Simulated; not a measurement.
# FLi2, Hartree-Fock: a self-consistent calculation at fixed positions

Program: an electronic-structure code (development build), plane waves with its own PAW datasets. The cell is a known structure type with other elements put in, then strained and with its atoms displaced. It was generated, and needn't be a real material.

## Input

Lengths are in Å, energies in eV and positions fractional. Keys for the starting density, mixing and convergence are left out.

```yaml
crystal:
  lattice:
    - [0.009038, 2.69734, 2.770752]
    - [2.6248, 0.07814, 2.70165]
    - [2.701133, 2.704571, 0.001807]
  atoms:
    - { symbol: F, position: [0.019458, 0.975535, 0.980442] }
    - { symbol: Li, position: [0.220023, 0.266192, 0.242125] }
    - { symbol: Li, position: [0.734536, 0.75987, 0.761616] }
kpoints:
  mp_grid: { grid: [4, 4, 4], shift: [0, 0, 0] }
magnetization:
  spin_polarized: false
scf:
  occupations: { method: gaussian, width: 0.0265 }
hamiltonian:
  pseudopotentials: { kind: paw }
  xc: hf
basis:
  ecutwfc: 420
```

## Result

The hybrid ran on the mesh above. Its free energy and density were then corrected to a 6×6×6 mesh, by adding the change that a PBE run showed between the two meshes.

- Free energy: -1206.5451 eV per cell, -402.1817 eV per atom (its zero depends on the PAW datasets)
- Valence electrons: 13
- k-points at the start of the run: 36
- Spin: not polarised

Electrons near each atom are the smooth valence density's integral over a sphere (radii in Å: F 0.96, Li 1.40). The spheres may overlap, only waves up to 11 Å⁻¹ are summed, and the values aren't ionic charges.

| Atom | Electrons |
|---|---|
| F 1 | 6.79 |
| Li 2 | 2.59 |
| Li 3 | 2.57 |

Long-wave Fourier components of the smooth valence density, as its integral over the cell times exp(-iG·r), in electrons:

| h k l | d, Å | Re | Im |
|---|---|---|---|
| 1 1 1 | 3.134 | 5.26 | 0.86 |
| 0 0 1 | 3.131 | 5.82 | 0.69 |
| 1 0 0 | 3.118 | 5.75 | -0.67 |
| 0 1 0 | 3.014 | 5.40 | 0.86 |
| 1 1 0 | 2.734 | 1.91 | -0.04 |
| 1 0 1 | 2.660 | 1.88 | -0.44 |
| 0 1 1 | 2.657 | 1.62 | 1.76 |
| 2 1 1 | 1.933 | 6.72 | 0.68 |
| 1 0 -1 | 1.930 | 6.66 | -0.48 |
| 1 1 2 | 1.911 | 6.57 | 1.15 |
| 0 1 -1 | 1.881 | 6.61 | -0.09 |
| 1 2 1 | 1.881 | 6.46 | 1.03 |
| 1 -1 0 | 1.850 | 6.32 | -0.35 |
| 2 1 0 | 1.659 | 2.90 | -0.32 |

This state isn't known to be the ground state.
